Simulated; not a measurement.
# AgBi3, r2SCAN with spin-orbit coupling: a self-consistent calculation at fixed positions

Program: an electronic-structure code (development build), plane waves with its own PAW datasets. The cell is a known structure type with other elements put in, then strained and with its atoms displaced. It was generated, and needn't be a real material.

## Input

Lengths are in Å, energies in eV and positions fractional. Keys for the starting density, mixing and convergence are left out.

```yaml
crystal:
  lattice:
    - [4.622967, -0.005079, -0.038196]
    - [-0.005079, 4.690407, 0.000351]
    - [-0.038196, 0.000351, 4.750138]
  atoms:
    - { symbol: Ag, position: [0.99418, 0.007994, 0.995835] }
    - { symbol: Bi, position: [0.987474, 0.488128, 0.489538] }
    - { symbol: Bi, position: [0.518955, 0.988015, 0.496502] }
    - { symbol: Bi, position: [0.480877, 0.500661, 0.013618] }
kpoints:
  mp_grid: { grid: [4, 4, 4], shift: [0.5, 0.0, 0.5] }
magnetization:
  noncollinear: true
  spin_orbit: true
scf:
  occupations: { method: cold, width: 0.1695 }
hamiltonian:
  pseudopotentials: { kind: paw_fr }
  xc: r2scan
basis:
  ecutwfc: 500
```

## Result

- Free energy: -44726.9520 eV per cell, -11181.7380 eV per atom (its zero depends on the PAW datasets)
- Energy extrapolated to zero smearing: -44726.9514 eV per cell
- Valence electrons: 64
- k-points at the start of the run: 32
- Spin: spinor wavefunctions, with every site's spin moment under 0.01 μB

Electrons near each atom are the smooth valence density's integral over a sphere (radii in Å: Ag 1.40, Bi 1.40). The spheres may overlap, only waves up to 11 Å⁻¹ are summed, and the values aren't ionic charges.

| Atom | Electrons |
|---|---|
| Ag 1 | 17.96 |
| Bi 2 | 12.90 |
| Bi 3 | 12.88 |
| Bi 4 | 12.89 |

Long-wave Fourier components of the smooth valence density, as its integral over the cell times exp(-iG·r), in electrons:

| h k l | d, Å | Re | Im |
|---|---|---|---|
| 0 0 1 | 4.750 | 4.64 | -1.54 |
| 0 1 0 | 4.690 | 4.65 | -0.74 |
| 1 0 0 | 4.622 | 4.79 | 1.43 |
| 1 0 -1 | 3.340 | 4.85 | -3.01 |
| 0 1 1 | 3.338 | 4.76 | 0.84 |
| 0 1 -1 | 3.337 | 4.78 | -2.15 |
| 1 -1 0 | 3.296 | 4.82 | 3.90 |
| 1 1 0 | 3.289 | 4.83 | -0.13 |
| 1 0 1 | 3.286 | 4.77 | -1.55 |
| 1 -1 -1 | 2.723 | 32.6 | 0.24 |
| 1 1 -1 | 2.719 | 32.7 | 1.10 |
| 1 -1 1 | 2.693 | 32.3 | 0.88 |
| 1 1 1 | 2.689 | 32.3 | 1.72 |
| 0 0 2 | 2.375 | 27.7 | 0.56 |

This state isn't known to be the ground state.
